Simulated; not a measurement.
# Er2Ni2Mg3, r2SCAN: a self-consistent calculation at fixed positions

Program: an electronic-structure code (development build), plane waves with its own PAW datasets. The cell is a known structure type with other elements put in, at an estimated volume. It was generated, and needn't be a real material.

## Input

Lengths are in Å, energies in eV and positions fractional. Keys for the starting density, mixing and convergence are left out.

```yaml
crystal:
  lattice:
    - [3.87591567, 0.0, 0.0]
    - [1.93795833, -10.32736598, 0.0]
    - [0.0, 0.0, -3.563703]
  atoms:
    - { symbol: Er, position: [0.17641, 0.64718, 0.0] }
    - { symbol: Er, position: [0.82359, 0.35282, 0.0] }
    - { symbol: Ni, position: [0.28698, 0.42604, 0.5] }
    - { symbol: Ni, position: [0.71302, 0.57396, 0.5] }
    - { symbol: Mg, position: [0.4198, 0.1604, 0.5] }
    - { symbol: Mg, position: [0.5802, 0.8396, 0.5] }
    - { symbol: Mg, position: [0.0, 0.0, 0.0] }
kpoints:
  mp_grid: { grid: [5, 2, 5], shift: [0.5, 0.0, 0.0] }
magnetization:
  spin_polarized: false
scf:
  occupations: { method: fermi_dirac }
  lower_state_search: standard
hamiltonian:
  pseudopotentials: { kind: paw }
  xc: r2scan
basis:
  ecutwfc: 500
```

## Result

- Free energy: -41664.4891 eV per cell, -5952.0699 eV per atom (its zero depends on the PAW datasets)
- Energy extrapolated to zero smearing: -41664.0861 eV per cell
- Valence electrons: 110
- k-points at the start of the run: 18
- Spin: not polarised

Electrons near each atom are the smooth valence density's integral over a sphere (radii in Å: Er 1.40, Ni 1.38, Mg 1.40). The spheres may overlap, only waves up to 11 Å⁻¹ are summed, and the values aren't ionic charges.

| Atom | Electrons |
|---|---|
| Er 1 | 20.07 |
| Er 2 | 20.07 |
| Ni 3 | 17.80 |
| Ni 4 | 17.80 |
| Mg 5 | 8.93 |
| Mg 6 | 8.93 |
| Mg 7 | 8.85 |

Long-wave Fourier components of the smooth valence density, as its integral over the cell times exp(-iG·r), in electrons:

| h k l | d, Å | Re | Im |
|---|---|---|---|
| 0 1 0 | 10.327 | -36.9 | 0.00 |
| 0 2 0 | 5.164 | 10.4 | 0.00 |
| 1 1 0 | 3.809 | 1.95 | 0.00 |
| 1 0 0 | 3.809 | 1.95 | 0.00 |
| 0 0 1 | 3.564 | -5.03 | 0.00 |
| 0 3 0 | 3.442 | 17.0 | 0.00 |
| 1 2 0 | 3.377 | -5.51 | 0.00 |
| 1 -1 0 | 3.377 | -5.52 | 0.00 |
| 0 1 1 | 3.369 | 6.51 | 0.00 |
| 0 1 -1 | 3.369 | 6.51 | 0.00 |
| 0 2 1 | 2.933 | -10.9 | 0.00 |
| 0 2 -1 | 2.933 | -10.9 | 0.00 |
| 1 3 0 | 2.826 | 14.4 | 0.00 |
| 1 -2 0 | 2.826 | 14.4 | 0.00 |

This state isn't known to be the ground state.
